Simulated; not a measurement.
# Li4Zn2B2Se8, a composed functional: a self-consistent calculation at fixed positions

Program: an electronic-structure code (development build), plane waves with its own PAW datasets. The cell is a known structure type with other elements put in, at an estimated volume. It was generated, and needn't be a real material.

## Input

Lengths are in Å, energies in eV and positions fractional. Keys for the starting density, mixing and convergence are left out.

```yaml
crystal:
  lattice:
    - [6.459571, 0.0, 0.0]
    - [0.0, 6.762658, 0.0]
    - [-0.008933, 0.0, 8.127041]
  atoms:
    - { symbol: Li, position: [0.05, 0.84, 0.89] }
    - { symbol: Li, position: [0.55, 0.16, 0.39] }
    - { symbol: Li, position: [0.54, 0.689, 0.114] }
    - { symbol: Li, position: [0.04, 0.311, 0.614] }
    - { symbol: Zn, position: [0.5253, 0.67983, 0.64247] }
    - { symbol: Zn, position: [0.0253, 0.32017, 0.14247] }
    - { symbol: B, position: [0.02507, 0.82275, 0.38942] }
    - { symbol: B, position: [0.52507, 0.17725, 0.88942] }
    - { symbol: Se, position: [0.64052, 0.34149, 0.65309] }
    - { symbol: Se, position: [0.14052, 0.65851, 0.15309] }
    - { symbol: Se, position: [0.64566, 0.85216, 0.88273] }
    - { symbol: Se, position: [0.14566, 0.14784, 0.38273] }
    - { symbol: Se, position: [0.66495, 0.81335, 0.39573] }
    - { symbol: Se, position: [0.16495, 0.18665, 0.89573] }
    - { symbol: Se, position: [0.15131, 0.6802, 0.62928] }
    - { symbol: Se, position: [0.65131, 0.3198, 0.12928] }
kpoints:
  mp_grid: { grid: [3, 3, 3], shift: [0.0, 0.0, 0.5] }
magnetization:
  spin_polarized: false
scf:
  occupations: { method: fermi_dirac }
  lower_state_search: "off"
hamiltonian:
  pseudopotentials: { kind: paw }
  xc: { exchange: rpbe, correlation: lda }
basis:
  ecutwfc: 420
```

## Result

- Free energy: -51985.9152 eV per cell, -3249.1197 eV per atom (its zero depends on the PAW datasets)
- Energy extrapolated to zero smearing: -51985.7535 eV per cell
- Valence electrons: 170
- k-points at the start of the run: 10
- Spin: not polarised

Electrons near each atom are the smooth valence density's integral over a sphere (radii in Å: Li 1.40, Zn 1.40, B 1.15, Se 1.40). The spheres may overlap, only waves up to 11 Å⁻¹ are summed, and the values aren't ionic charges.

| Atom | Electrons |
|---|---|
| Li 1 | 2.84 |
| Li 2 | 2.84 |
| Li 3 | 2.92 |
| Li 4 | 2.92 |
| Zn 5 | 11.46 |
| Zn 6 | 11.46 |
| B 7 | 2.32 |
| B 8 | 2.32 |
| Se 9 | 15.03 |
| Se 10 | 15.03 |
| Se 11 | 15.08 |
| Se 12 | 15.08 |
| Se 13 | 15.06 |
| Se 14 | 15.06 |
| Se 15 | 15.05 |
| Se 16 | 15.05 |

Long-wave Fourier components of the smooth valence density, as its integral over the cell times exp(-iG·r), in electrons:

| h k l | d, Å | Re | Im |
|---|---|---|---|
| 0 1 0 | 6.763 | -5.75 | 0.00 |
| 0 1 1 | 5.198 | -10.3 | -16.1 |
| 0 1 -1 | 5.198 | 10.3 | -16.1 |
| 1 0 -1 | 5.059 | 9.85 | 17.0 |
| 1 0 1 | 5.054 | 4.44 | -19.3 |
| 1 1 0 | 4.671 | -3.39 | -12.1 |
| 1 -1 0 | 4.671 | 3.39 | 12.1 |
| 0 0 2 | 4.064 | -3.33 | -14.8 |
| 1 1 -1 | 4.051 | -7.54 | -2.80 |
| 1 -1 -1 | 4.051 | -7.54 | -2.80 |
| 1 1 1 | 4.048 | -6.52 | 7.51 |
| 1 -1 1 | 4.048 | -6.52 | 7.51 |
| 0 1 2 | 3.483 | 10.9 | 58.0 |
| 0 1 -2 | 3.483 | 10.9 | -58.0 |

This state isn't known to be the ground state.
